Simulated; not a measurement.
# C2Cl4, PBE: a self-consistent calculation at fixed positions

Program: an electronic-structure code (development build), plane waves with its own PAW datasets. The system is an isolated atom, molecule or cluster in a periodic box.

## Input

Lengths are in Å, energies in eV and positions fractional. Keys for the starting density, mixing and convergence are left out.

```yaml
crystal:
  lattice:
    - [15.264159, 0.0, 0.0]
    - [0.0, 15.487767, 0.0]
    - [0.0, 0.0, 14.091344]
  atoms:
    - { symbol: C, position: [0.544078933, 0.483212084, 0.493280881] }
    - { symbol: C, position: [0.462390942, 0.51614011, 0.510819526] }
    - { symbol: Cl, position: [0.612232636, 0.54396289, 0.420041028] }
    - { symbol: Cl, position: [0.578207749, 0.382168893, 0.547040164] }
    - { symbol: Cl, position: [0.387767364, 0.458865219, 0.579958972] }
    - { symbol: Cl, position: [0.426838031, 0.617831107, 0.462682072] }
kpoints:
  mp_grid: { grid: [1, 1, 1], shift: [0.0, 0.0, 0.0] }
magnetization:
  spin_polarized: false
scf:
  occupations: { method: gaussian, width: 0.0849 }
  lower_state_search: "off"
hamiltonian:
  pseudopotentials: { kind: paw }
  xc: pbe
basis:
  ecutwfc: 420
```

## Result

- Free energy: -4819.6352 eV per cell, -803.2725 eV per atom (its zero depends on the PAW datasets)
- Energy extrapolated to zero smearing: -4819.6352 eV per cell
- Valence electrons: 36
- k-points at the start of the run: 1
- Spin: not polarised

Electrons near each atom are the smooth valence density's integral over a sphere (radii in Å: C 1.06, Cl 1.28). The spheres may overlap, only waves up to 11 Å⁻¹ are summed, and the values aren't ionic charges.

| Atom | Electrons |
|---|---|
| C 1 | 4.28 |
| C 2 | 4.30 |
| Cl 3 | 6.33 |
| Cl 4 | 6.24 |
| Cl 5 | 6.34 |
| Cl 6 | 6.27 |

Long-wave Fourier components of the smooth valence density, as its integral over the cell times exp(-iG·r), in electrons:

| h k l | d, Å | Re | Im |
|---|---|---|---|
| 0 1 0 | 15.488 | -31.0 | 0.10 |
| 1 0 0 | 15.264 | -30.0 | 0.34 |
| 0 0 1 | 14.091 | -32.7 | 0.50 |
| 1 1 0 | 10.872 | 27.8 | -0.40 |
| 1 -1 0 | 10.872 | 23.7 | -0.12 |
| 0 1 1 | 10.423 | 31.9 | -0.55 |
| 0 1 -1 | 10.423 | 24.1 | 0.25 |
| 1 0 1 | 10.354 | 30.0 | -0.70 |
| 1 0 -1 | 10.354 | 24.7 | 0.14 |
| 1 1 1 | 8.608 | -31.5 | 0.92 |
| 1 1 -1 | 8.608 | -19.5 | -0.12 |
| 1 -1 1 | 8.608 | -21.0 | 0.19 |
| 1 -1 -1 | 8.608 | -21.7 | -0.12 |
| 0 2 0 | 7.744 | 19.0 | -0.16 |

This state isn't known to be the ground state.
